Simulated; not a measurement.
# Cs2Cd2Br6, r2SCAN: a self-consistent calculation at fixed positions

Program: an electronic-structure code (development build), plane waves with its own PAW datasets. The cell is strained, with displaced atoms. It was generated, and needn't be a real material.

## Input

Lengths are in Å, energies in eV and positions fractional. Keys for the starting density, mixing and convergence are left out.

```yaml
crystal:
  lattice:
    - [3.970034, 6.778905, 0.048194]
    - [-3.774001, 6.665725, 0.037527]
    - [0.009306, 0.043176, 6.83923]
  atoms:
    - { symbol: Cs, position: [0.338341, 0.320354, 0.620867] }
    - { symbol: Cs, position: [0.662134, 0.650639, 0.11983] }
    - { symbol: Cd, position: [0.976379, 0.018056, 0.399695] }
    - { symbol: Cd, position: [0.017725, 0.964859, 0.87652] }
    - { symbol: Br, position: [0.322135, 0.814322, 0.594746] }
    - { symbol: Br, position: [0.17329, 0.163737, 0.151579] }
    - { symbol: Br, position: [0.823399, 0.336629, 0.615942] }
    - { symbol: Br, position: [0.655375, 0.19903, 0.146835] }
    - { symbol: Br, position: [0.837404, 0.856701, 0.591656] }
    - { symbol: Br, position: [0.166145, 0.656616, 0.157176] }
kpoints:
  mp_grid: { grid: [3, 3, 3], shift: [0.0, 0.5, 0.0] }
magnetization:
  spin_polarized: false
scf:
  occupations: { method: fermi_dirac }
  lower_state_search: "off"
hamiltonian:
  pseudopotentials: { kind: paw }
  xc: r2scan
basis:
  ecutwfc: 500
```

## Result

- Free energy: -44679.3570 eV per cell, -4467.9357 eV per atom (its zero depends on the PAW datasets)
- Energy extrapolated to zero smearing: -44679.3570 eV per cell
- Valence electrons: 100
- k-points at the start of the run: 14
- Spin: not polarised

Electrons near each atom are the smooth valence density's integral over a sphere (radii in Å: Cs 1.40, Cd 1.40, Br 1.40). The spheres may overlap, only waves up to 11 Å⁻¹ are summed, and the values aren't ionic charges.

| Atom | Electrons |
|---|---|
| Cs 1 | 6.67 |
| Cs 2 | 6.67 |
| Cd 3 | 18.76 |
| Cd 4 | 18.44 |
| Br 5 | 6.12 |
| Br 6 | 6.07 |
| Br 7 | 6.13 |
| Br 8 | 6.09 |
| Br 9 | 6.21 |
| Br 10 | 6.08 |

Long-wave Fourier components of the smooth valence density, as the integral over the cell of the density times exp(-iG·r), in electrons:

| h k l | d, Å | Re | Im |
|---|---|---|---|
| 0 0 1 | 6.839 | -5.71 | -2.10 |
| 1 0 0 | 6.795 | 34.2 | 0.22 |
| 1 1 0 | 6.720 | 37.9 | 3.03 |
| 0 1 0 | 6.625 | 33.2 | 0.43 |
| 1 0 1 | 4.841 | -0.04 | -0.36 |
| 1 1 1 | 4.824 | -4.59 | 0.17 |
| 1 0 -1 | 4.800 | -5.04 | -3.87 |
| 0 1 1 | 4.768 | -6.65 | 6.22 |
| 1 1 -1 | 4.763 | -0.97 | -3.20 |
| 0 1 -1 | 4.749 | -0.98 | 1.86 |
| 2 1 0 | 3.927 | 31.4 | 4.62 |
| 1 -1 0 | 3.871 | 29.9 | -2.66 |
| 1 2 0 | 3.829 | 29.9 | 5.95 |
| 2 1 1 | 3.424 | 2.06 | 1.64 |

This state isn't known to be the ground state.
